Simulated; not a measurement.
# Ag2Ni2S4, r2SCAN +U: a self-consistent calculation at fixed positions

Program: an electronic-structure code (development build), plane waves with its own PAW datasets. The cell is a known structure type with other elements put in, at an estimated volume. It was generated, and needn't be a real material.

## Input

Lengths are in Å, energies in eV and positions fractional. Keys for the starting density, mixing and convergence are left out.

```yaml
crystal:
  lattice:
    - [0.0, 5.45725083, 0.0]
    - [5.45725083, 0.0, 0.0]
    - [2.72862541, 2.72862541, -5.44405162]
  atoms:
    - { symbol: Ag, position: [0.0, 0.0, 0.0] }
    - { symbol: Ag, position: [0.75, 0.25, 0.5] }
    - { symbol: Ni, position: [0.5, 0.5, 0.0] }
    - { symbol: Ni, position: [0.25, 0.75, 0.5] }
    - { symbol: S, position: [0.375, 0.4107, 0.75] }
    - { symbol: S, position: [0.5893, 0.125, 0.25] }
    - { symbol: S, position: [0.875, 0.8393, 0.75] }
    - { symbol: S, position: [0.1607, 0.625, 0.25] }
kpoints:
  mp_grid: { grid: [4, 4, 4], shift: [0.0, 0.0, 0.5] }
magnetization:
  spin_polarized: true
scf:
  occupations: { method: methfessel_paxton, width: 0.1795 }
hamiltonian:
  pseudopotentials: { kind: paw }
  xc: r2scan
  hubbard:
    projectors: all-electron-ortho-atomic
    sites: [{ species: Ni, l: d, u_eff: 5.2 }]
basis:
  ecutwfc: 500
```

## Result

- Free energy: -30519.8809 eV per cell, -3814.9851 eV per atom (its zero depends on the PAW datasets)
- Energy extrapolated to zero smearing: -30519.8800 eV per cell
- Valence electrons: 98
- k-points at the start of the run: 32 (the crystal's symmetry wasn't imposed)
- Spin: collinear
- Total spin moment of the cell: about 2.7 μB

Electrons near each atom are the smooth valence density's integral over a sphere (radii in Å: Ag 1.40, Ni 1.38, S 1.32). The spheres may overlap, only waves up to 11 Å⁻¹ are summed, and the values aren't ionic charges. The spin moments are the program's own, from other spheres that don't overlap.

| Atom | Electrons | Spin moment, μB |
|---|---|---|
| Ag 1 | 18.12 | -0.12 |
| Ag 2 | 18.12 | -0.12 |
| Ni 3 | 17.57 | 1.62 |
| Ni 4 | 17.57 | 1.62 |
| S 5 | 5.45 | -0.07 |
| S 6 | 5.45 | -0.07 |
| S 7 | 5.45 | -0.10 |
| S 8 | 5.45 | -0.10 |

Long-wave Fourier components of the smooth valence density, as its integral over the cell times exp(-iG·r), in electrons:

| h k l | d, Å | Re | Im |
|---|---|---|---|
| 0 1 0 | 4.879 | -1.19 | 1.17 |
| 1 0 0 | 4.879 | -1.21 | -1.18 |
| 0 1 1 | 4.879 | -1.18 | -1.21 |
| 1 0 1 | 4.879 | -1.17 | 1.19 |
| 1 1 1 | 3.859 | 0.00 | 0.05 |
| 1 1 0 | 3.148 | 53.5 | 11.1 |
| 1 -1 1 | 3.148 | 53.5 | 11.0 |
| 1 -1 -1 | 3.148 | 53.4 | -11.1 |
| 1 1 2 | 3.148 | 53.5 | -11.1 |
| 0 1 -1 | 3.022 | 0.04 | 0.01 |
| 1 0 -1 | 3.022 | 0.11 | -0.05 |
| 0 1 2 | 3.022 | 0.06 | -0.11 |
| 1 0 2 | 3.022 | 0.01 | 0.04 |
| 0 2 1 | 2.729 | 40.8 | 0.05 |

This state isn't known to be the ground state.
